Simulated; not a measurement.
# CdK4P2, a composed functional: a self-consistent calculation at fixed positions

Program: an electronic-structure code (development build), plane waves with its own PAW datasets. The cell is a known structure type with other elements put in, at an estimated volume, with no exact symmetry. It was generated, and needn't be a real material.

## Input

Lengths are in Å, energies in eV and positions fractional. Keys for the starting density, mixing and convergence are left out.

```yaml
crystal:
  lattice:
    - [3.01162292, 5.60096039, -0.08928252]
    - [-3.24722237, 5.73698314, -0.00765843]
    - [-3.29792476, 1.86905032, 10.59916597]
  atoms:
    - { symbol: Cd, position: [0.021895, 0.036688, 0.014316] }
    - { symbol: K, position: [0.378299, 0.220319, 0.178827] }
    - { symbol: K, position: [0.624555, 0.796469, 0.831558] }
    - { symbol: P, position: [0.101064, 0.772519, 0.259118] }
    - { symbol: P, position: [0.891923, 0.233241, 0.721989] }
    - { symbol: K, position: [0.20133, 0.592336, 0.641825] }
    - { symbol: K, position: [0.790599, 0.393735, 0.399975] }
kpoints:
  mp_grid: { grid: [2, 2, 1], shift: [0, 0, 0] }
magnetization:
  spin_polarized: false
scf:
  occupations: { method: fermi_dirac }
hamiltonian:
  pseudopotentials: { kind: paw }
  xc: { preset: r2scan0, exx: 0.201 }
basis:
  ecutwfc: 500
```

## Result

The hybrid ran on the mesh above. Its free energy and density were then corrected to a 4×4×2 mesh, by adding the change that an r2SCAN run showed between the two meshes.

- Free energy: -15956.2068 eV per cell, -2279.4581 eV per atom (its zero depends on the PAW datasets)
- Valence electrons: 66
- k-points at the start of the run: 4
- Spin: not polarised

Electrons near each atom are the smooth valence density's integral over a sphere (radii in Å: Cd 1.40, K 1.40, P 1.39). The spheres may overlap, only waves up to 11 Å⁻¹ are summed, and the values aren't ionic charges.

| Atom | Electrons |
|---|---|
| Cd 1 | 18.58 |
| K 2 | 7.79 |
| K 3 | 7.79 |
| P 4 | 4.09 |
| P 5 | 4.04 |
| K 6 | 7.79 |
| K 7 | 7.79 |

Long-wave Fourier components of the smooth valence density, as its integral over the cell times exp(-iG·r), in electrons:

| h k l | d, Å | Re | Im |
|---|---|---|---|
| 0 0 1 | 10.571 | 13.7 | -0.42 |
| 1 1 0 | 5.593 | 14.9 | -5.26 |
| 0 1 1 | 5.506 | 16.4 | -4.52 |
| 1 1 1 | 5.304 | 8.98 | -6.65 |
| 0 0 2 | 5.285 | 1.60 | -3.74 |
| 1 0 0 | 5.276 | 17.2 | -2.03 |
| 0 1 0 | 5.237 | 9.71 | -4.61 |
| 1 0 -1 | 5.141 | 13.2 | -2.75 |
| 1 1 -1 | 4.648 | 4.20 | -2.79 |
| 0 1 2 | 4.592 | 7.53 | -6.89 |
| 1 0 1 | 4.389 | 4.91 | -4.13 |
| 1 1 2 | 4.188 | 31.9 | -12.7 |
| 1 0 -2 | 4.165 | 34.6 | 5.41 |
| 0 1 -1 | 4.159 | 34.2 | 0.17 |

This state isn't known to be the ground state.
